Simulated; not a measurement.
# Dy2B4C4, r2SCAN: a self-consistent calculation at fixed positions

Program: an electronic-structure code (development build), plane waves with its own PAW datasets. The cell matches entry 1526165 of the Crystallography Open Database, at 0.986 times its volume per atom.

## Input

Lengths are in Å, energies in eV and positions fractional. Keys for the starting density, mixing and convergence are left out.

```yaml
crystal:
  lattice:
    - [5.31767284, 0.0, 0.0]
    - [0.0, 5.31767284, 0.0]
    - [0.0, 0.0, 3.53987421]
  atoms:
    - { symbol: Dy, position: [0.0, 0.0, 0.0], spin: 5.0 }
    - { symbol: Dy, position: [0.5, 0.5, 0.0], spin: -5.0 }
    - { symbol: B, position: [0.3633, 0.8633, 0.5] }
    - { symbol: B, position: [0.1367, 0.3633, 0.5] }
    - { symbol: B, position: [0.6367, 0.1367, 0.5] }
    - { symbol: B, position: [0.8633, 0.6367, 0.5] }
    - { symbol: C, position: [0.1636, 0.6636, 0.5] }
    - { symbol: C, position: [0.3364, 0.1636, 0.5] }
    - { symbol: C, position: [0.8364, 0.3364, 0.5] }
    - { symbol: C, position: [0.6636, 0.8364, 0.5] }
kpoints:
  mp_grid: { grid: [4, 4, 5], shift: [0.5, 0.5, 0.0] }
magnetization:
  spin_polarized: true
scf:
  occupations: { method: fermi_dirac, width: 0.0818 }
hamiltonian:
  pseudopotentials: { kind: paw }
  xc: r2scan
basis:
  ecutwfc: 500
```

## Result

- Free energy: -22874.7188 eV per cell, -2287.4719 eV per atom (its zero depends on the PAW datasets)
- Energy extrapolated to zero smearing: -22874.6794 eV per cell
- Valence electrons: 68
- k-points at the start of the run: 40 (the crystal's symmetry wasn't imposed)
- Spin: collinear
- Total spin moment of the cell: about 0.0 μB

Electrons near each atom are the smooth valence density's integral over a sphere (radii in Å: Dy 1.40, B 1.15, C 1.06). The spheres may overlap, only waves up to 11 Å⁻¹ are summed, and the values aren't ionic charges. The spin moments are the program's own, from other spheres that don't overlap.

| Atom | Electrons | Spin moment, μB |
|---|---|---|
| Dy 1 | 17.93 | 4.71 |
| Dy 2 | 17.93 | -4.71 |
| B 3 | 3.89 | 0.00 |
| B 4 | 3.88 | 0.00 |
| B 5 | 3.89 | 0.00 |
| B 6 | 3.88 | 0.00 |
| C 7 | 4.39 | 0.00 |
| C 8 | 4.38 | 0.00 |
| C 9 | 4.39 | 0.00 |
| C 10 | 4.38 | 0.00 |

Long-wave Fourier components of the smooth valence density, as its integral over the cell times exp(-iG·r), in electrons:

| h k l | d, Å | Re | Im |
|---|---|---|---|
| 1 1 0 | 3.760 | 22.8 | 0.00 |
| 1 -1 0 | 3.760 | 22.8 | 0.00 |
| 0 0 1 | 3.540 | 9.99 | 0.00 |
| 0 2 0 | 2.659 | 18.0 | 0.00 |
| 2 0 0 | 2.659 | 18.0 | 0.00 |
| 1 1 1 | 2.577 | 26.3 | 0.00 |
| 1 1 -1 | 2.577 | 26.3 | 0.00 |
| 1 -1 1 | 2.577 | 26.3 | 0.00 |
| 1 -1 -1 | 2.577 | 26.3 | 0.00 |
| 1 2 0 | 2.378 | -2.88 | 0.00 |
| 1 -2 0 | 2.378 | 2.88 | 0.00 |
| 2 1 0 | 2.378 | 2.86 | 0.00 |
| 2 -1 0 | 2.378 | -2.86 | 0.00 |
| 0 2 1 | 2.126 | 21.8 | 0.00 |

This state isn't known to be the ground state. An open f shell has many self-consistent states, and a run often ends in a higher one.
